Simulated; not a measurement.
# B4COCl6, a composed functional: a self-consistent calculation at fixed positions

Program: an electronic-structure code (development build), plane waves with its own PAW datasets. The cell matches entry 7111137 of the Crystallography Open Database, at 1.020 times its volume per atom.

## Input

Lengths are in Å, energies in eV and positions fractional. Keys for the starting density, mixing and convergence are left out.

```yaml
crystal:
  lattice:
    - [5.612114, 3.240158, 2.545504]
    - [-5.612114, 3.240158, 2.545504]
    - [0.0, -6.480315, 2.545504]
  atoms:
    - { symbol: B, position: [0.3011, 0.301, 0.3011] }
    - { symbol: B, position: [0.3183, 0.3183, 0.0671] }
    - { symbol: B, position: [0.0671, 0.3183, 0.3183] }
    - { symbol: B, position: [0.3183, 0.0671, 0.3183] }
    - { symbol: C, position: [0.5047, 0.5046, 0.5047] }
    - { symbol: O, position: [0.6484, 0.6483, 0.6484] }
    - { symbol: Cl, position: [0.11823, 0.11824, 0.79823] }
    - { symbol: Cl, position: [0.79823, 0.11823, 0.11824] }
    - { symbol: Cl, position: [0.11824, 0.79823, 0.11823] }
    - { symbol: Cl, position: [0.5373, 0.5373, 0.0806] }
    - { symbol: Cl, position: [0.0806, 0.5373, 0.5373] }
    - { symbol: Cl, position: [0.5373, 0.0806, 0.5373] }
kpoints:
  mp_grid: { grid: [3, 3, 3], shift: [0.0, 0.0, 0.0] }
magnetization:
  spin_polarized: false
scf:
  occupations: { method: fermi_dirac, width: 0.1051 }
  lower_state_search: "off"
hamiltonian:
  pseudopotentials: { kind: paw }
  xc: { exchange: r2scan, correlation: pbe }
basis:
  ecutwfc: 500
```

## Result

- Free energy: -7955.5793 eV per cell, -662.9649 eV per atom (its zero depends on the PAW datasets)
- Energy extrapolated to zero smearing: -7955.5793 eV per cell
- Valence electrons: 64
- k-points at the start of the run: 10
- Spin: not polarised

Electrons near each atom are the smooth valence density's integral over a sphere (radii in Å: B 1.15, C 1.06, O 0.95, Cl 1.28). The spheres may overlap, only waves up to 11 Å⁻¹ are summed, and the values aren't ionic charges.

| Atom | Electrons |
|---|---|
| B 1 | 3.76 |
| B 2 | 3.27 |
| B 3 | 3.27 |
| B 4 | 3.27 |
| C 5 | 5.18 |
| O 6 | 6.09 |
| Cl 7 | 6.38 |
| Cl 8 | 6.38 |
| Cl 9 | 6.38 |
| Cl 10 | 6.38 |
| Cl 11 | 6.38 |
| Cl 12 | 6.38 |

Long-wave Fourier components of the smooth valence density, as its integral over the cell times exp(-iG·r), in electrons:

| h k l | d, Å | Re | Im |
|---|---|---|---|
| 0 0 1 | 6.005 | -3.04 | -5.55 |
| 1 0 0 | 6.005 | -3.04 | -5.55 |
| 0 1 0 | 6.005 | -3.05 | -5.56 |
| 1 0 -1 | 5.612 | 8.91 | 0.00 |
| 0 1 -1 | 5.612 | 8.91 | 0.01 |
| 1 -1 0 | 5.612 | 8.91 | -0.01 |
| 1 1 -1 | 4.100 | 7.10 | 4.28 |
| 1 -1 -1 | 4.100 | 7.10 | -4.28 |
| 1 -1 1 | 4.100 | 7.11 | 4.29 |
| 0 1 1 | 3.554 | 1.61 | -0.56 |
| 1 1 0 | 3.554 | 1.61 | -0.56 |
| 1 0 1 | 3.554 | 1.61 | -0.56 |
| 2 0 -1 | 3.311 | -14.2 | 1.80 |
| 1 0 -2 | 3.311 | -14.2 | -1.80 |

This state isn't known to be the ground state.
